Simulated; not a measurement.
# Cl12Ir4, r2SCAN: a self-consistent calculation at fixed positions

Program: an electronic-structure code (development build), plane waves with its own PAW datasets. The cell is strained, with displaced atoms. It was generated, and needn't be a real material.

## Input

Lengths are in Å, energies in eV and positions fractional. Keys for the starting density, mixing and convergence are left out.

```yaml
crystal:
  lattice:
    - [-3.526423, 5.158804, -0.072267]
    - [3.58389, -0.112661, 10.292019]
    - [3.295317, 4.995074, 0.043246]
  atoms:
    - { symbol: Cl, position: [0.266226, 0.073889, 0.453793] }
    - { symbol: Cl, position: [0.807199, 0.077359, 0.962344] }
    - { symbol: Cl, position: [0.984966, 0.426251, 0.807916] }
    - { symbol: Cl, position: [0.462564, 0.421959, 0.283596] }
    - { symbol: Cl, position: [0.719614, 0.92148, 0.559812] }
    - { symbol: Cl, position: [0.205993, 0.929519, 0.020404] }
    - { symbol: Cl, position: [0.016371, 0.569415, 0.211101] }
    - { symbol: Cl, position: [0.543293, 0.570527, 0.718886] }
    - { symbol: Ir, position: [0.016345, 0.076929, 0.225291] }
    - { symbol: Ir, position: [0.209039, 0.422409, 0.037673] }
    - { symbol: Ir, position: [0.949919, 0.917641, 0.800124] }
    - { symbol: Ir, position: [0.803915, 0.580254, 0.955258] }
    - { symbol: Cl, position: [0.334157, 0.245717, 0.921256] }
    - { symbol: Cl, position: [0.904745, 0.25237, 0.349165] }
    - { symbol: Cl, position: [0.647287, 0.753018, 0.100279] }
    - { symbol: Cl, position: [0.094004, 0.756149, 0.658186] }
kpoints:
  mp_grid: { grid: [3, 2, 4], shift: [0.5, 0.5, 0.5] }
magnetization:
  spin_polarized: false
scf:
  occupations: { method: methfessel_paxton, width: 0.0406 }
  lower_state_search: "off"
hamiltonian:
  pseudopotentials: { kind: paw }
  xc: r2scan
basis:
  ecutwfc: 500
```

## Result

- Free energy: -60807.4125 eV per cell, -3800.4633 eV per atom (its zero depends on the PAW datasets)
- Energy extrapolated to zero smearing: -60807.4125 eV per cell
- Valence electrons: 152
- k-points at the start of the run: 12
- Spin: not polarised

Electrons near each atom are the smooth valence density's integral over a sphere (radii in Å: Cl 1.28, Ir 1.40). The spheres may overlap, only waves up to 11 Å⁻¹ are summed, and the values aren't ionic charges.

| Atom | Electrons |
|---|---|
| Cl 1 | 6.30 |
| Cl 2 | 6.31 |
| Cl 3 | 6.33 |
| Cl 4 | 6.25 |
| Cl 5 | 6.37 |
| Cl 6 | 6.24 |
| Cl 7 | 6.29 |
| Cl 8 | 6.31 |
| Ir 9 | 16.17 |
| Ir 10 | 16.19 |
| Ir 11 | 16.27 |
| Ir 12 | 16.07 |
| Cl 13 | 6.37 |
| Cl 14 | 6.39 |
| Cl 15 | 6.37 |
| Cl 16 | 6.43 |

Long-wave Fourier components of the smooth valence density, as the integral over the cell of the density times exp(-iG·r), in electrons:

| h k l | d, Å | Re | Im |
|---|---|---|---|
| 0 1 0 | 10.230 | 0.24 | 0.19 |
| 1 -1 0 | 5.610 | 38.4 | 2.40 |
| 1 0 0 | 5.519 | 41.2 | 2.18 |
| 0 1 1 | 5.379 | -39.4 | 0.73 |
| 0 0 1 | 5.313 | 38.2 | 0.43 |
| 0 2 0 | 5.115 | 34.1 | 1.15 |
| 1 0 1 | 5.073 | 2.63 | -0.10 |
| 1 -1 1 | 4.553 | 25.1 | 0.62 |
| 1 1 1 | 4.536 | -29.4 | 0.22 |
| 1 -2 0 | 4.480 | -0.18 | 1.92 |
| 0 2 1 | 4.352 | -1.06 | 1.63 |
| 1 1 0 | 4.344 | -1.39 | 1.83 |
| 0 1 -1 | 4.248 | 1.92 | 0.56 |
| 1 -2 1 | 3.610 | 2.14 | -1.41 |

This state isn't known to be the ground state.
